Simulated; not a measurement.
# K6Br6, PBE: a self-consistent calculation at fixed positions

Program: an electronic-structure code (development build), plane waves with its own PAW datasets. The cell is a slab in vacuum. It was generated, and needn't be a real material.

## Input

Lengths are in Å, energies in eV and positions fractional. Keys for the starting density, mixing and convergence are left out.

```yaml
crystal:
  lattice:
    - [4.382557, 0.0, 0.0]
    - [-2.026309, 3.978449, 0.0]
    - [0.0, 0.0, 29.906545]
  atoms:
    - { symbol: K, position: [0.711713, 0.237625, 0.087927] }
    - { symbol: K, position: [0.297514, 0.481504, 0.218666] }
    - { symbol: K, position: [0.996407, 0.797892, 0.341449] }
    - { symbol: K, position: [0.803162, 0.177479, 0.461381] }
    - { symbol: K, position: [0.323673, 0.478935, 0.586279] }
    - { symbol: K, position: [0.09917, 0.869286, 0.715787] }
    - { symbol: Br, position: [0.398823, 0.567826, 0.034866] }
    - { symbol: Br, position: [0.136509, 0.970772, 0.154399] }
    - { symbol: Br, position: [0.74907, 0.243612, 0.279066] }
    - { symbol: Br, position: [0.484591, 0.658352, 0.411165] }
    - { symbol: Br, position: [0.986327, 0.873561, 0.521182] }
    - { symbol: Br, position: [0.779998, 0.150894, 0.637412] }
kpoints:
  mp_grid: { grid: [5, 5, 1], shift: [0.0, 0.5, 0.0] }
magnetization:
  spin_polarized: false
scf:
  occupations: { method: fermi_dirac, width: 0.024 }
  lower_state_search: "off"
hamiltonian:
  pseudopotentials: { kind: paw }
  xc: pbe
basis:
  ecutwfc: 420
```

## Result

- Free energy: -25941.6386 eV per cell, -2161.8032 eV per atom (its zero depends on the PAW datasets)
- Energy extrapolated to zero smearing: -25941.6305 eV per cell
- Valence electrons: 96
- k-points at the start of the run: 13
- Spin: not polarised

Electrons near each atom are the smooth valence density's integral over a sphere (radii in Å: K 1.40, Br 1.40). The spheres may overlap, only waves up to 11 Å⁻¹ are summed, and the values aren't ionic charges.

| Atom | Electrons |
|---|---|
| K 1 | 7.89 |
| K 2 | 7.91 |
| K 3 | 7.88 |
| K 4 | 8.04 |
| K 5 | 7.92 |
| K 6 | 7.80 |
| Br 7 | 6.00 |
| Br 8 | 6.13 |
| Br 9 | 6.16 |
| Br 10 | 6.20 |
| Br 11 | 6.18 |
| Br 12 | 6.14 |

Long-wave Fourier components of the smooth valence density, as its integral over the cell times exp(-iG·r), in electrons:

| h k l | d, Å | Re | Im |
|---|---|---|---|
| 0 0 1 | 29.907 | -21.5 | -21.4 |
| 0 0 2 | 14.953 | 2.27 | -19.6 |
| 0 0 3 | 9.969 | 4.58 | -6.80 |
| 0 0 4 | 7.477 | 0.35 | -1.64 |
| 0 0 5 | 5.981 | -3.12 | -6.70 |
| 0 0 6 | 4.984 | -6.26 | -4.44 |
| 0 0 7 | 4.272 | 1.01 | -8.85 |
| 0 1 0 | 3.978 | 0.70 | -1.43 |
| 0 1 1 | 3.944 | -7.43 | 0.86 |
| 0 1 -1 | 3.944 | -0.82 | -9.65 |
| 1 0 0 | 3.905 | 7.28 | -0.31 |
| 1 0 1 | 3.872 | -5.73 | -1.87 |
| 1 0 -1 | 3.872 | -11.1 | -6.31 |
| 0 1 2 | 3.845 | -12.9 | -2.52 |

This state isn't known to be the ground state.
